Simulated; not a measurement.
# TlS2Cr, r2SCAN with spin-orbit coupling: a self-consistent calculation at fixed positions

Program: an electronic-structure code (development build), plane waves with its own PAW datasets. The cell is strained, with displaced atoms. It was generated, and needn't be a real material.

## Input

Lengths are in Å, energies in eV and positions fractional. Keys for the starting density, mixing and convergence are left out.

```yaml
crystal:
  lattice:
    - [3.728038, -0.027845, 0.00391]
    - [-1.888133, 3.134809, -0.00439]
    - [-1.863983, 1.048407, 7.476212]
  atoms:
    - { symbol: Tl, position: [0.14892, 0.853668, 0.505069] }
    - { symbol: S, position: [0.346431, 0.59804, 0.156173] }
    - { symbol: Cr, position: [0.972356, 0.961382, 0.988011], spin: 3, spin_axis: [-0.23971, 0.13482, 0.96144] }
    - { symbol: S, position: [0.57604, 0.372317, 0.825087] }
kpoints:
  mp_grid: { grid: [6, 6, 3], shift: [0.5, 0.5, 0.0] }
magnetization:
  noncollinear: true
  spin_orbit: true
scf:
  occupations: { method: fermi_dirac }
hamiltonian:
  pseudopotentials: { kind: paw_fr }
  xc: r2scan
basis:
  ecutwfc: 500
```

## Result

- Free energy: -16621.5219 eV per cell, -4155.3805 eV per atom (its zero depends on the PAW datasets)
- Energy extrapolated to zero smearing: -16621.5168 eV per cell
- Valence electrons: 39
- k-points at the start of the run: 108
- Spin: spinor wavefunctions
- Total spin moment of the cell: about (-0.7, 0.4, 2.9) μB

Electrons near each atom are the smooth valence density's integral over a sphere (radii in Å: Tl 1.40, S 1.32, Cr 1.40). The spheres may overlap, only waves up to 11 Å⁻¹ are summed, and the values aren't ionic charges. The spin moments are the program's own, under a smooth weight round each atom that overlaps its neighbours', so an atom can show some of a neighbour's spin and they needn't add up to the total.

| Atom | Electrons | Spin moment (x, y, z), μB |
|---|---|---|
| Tl 1 | 11.16 | 0.00, 0.00, 0.00 |
| S 2 | 5.36 | 0.01, 0.00, -0.03 |
| Cr 3 | 13.25 | -0.66, 0.37, 2.64 |
| S 4 | 5.41 | 0.00, 0.00, 0.01 |

Long-wave Fourier components of the smooth valence density, as the integral over the cell of the density times exp(-iG·r), in electrons:

| h k l | d, Å | Re | Im |
|---|---|---|---|
| 0 0 1 | 7.479 | 6.78 | 1.63 |
| 0 0 2 | 3.740 | 15.2 | 0.63 |
| 1 -1 -1 | 3.188 | 6.82 | 5.31 |
| 1 0 0 | 3.148 | 9.57 | -5.25 |
| 1 -1 0 | 3.099 | 8.27 | -7.42 |
| 0 1 0 | 3.091 | 9.29 | 7.59 |
| 1 0 -1 | 3.058 | 6.06 | 6.69 |
| 0 1 1 | 3.005 | 5.44 | -2.34 |
| 1 -1 -2 | 2.791 | 2.95 | -8.35 |
| 1 0 1 | 2.767 | 0.85 | 6.09 |
| 0 1 -1 | 2.729 | 0.86 | -3.74 |
| 1 -1 1 | 2.620 | 13.9 | 6.46 |
| 1 0 -2 | 2.593 | 15.8 | -3.85 |
| 0 1 2 | 2.560 | 14.9 | 8.30 |

This state isn't known to be the ground state.
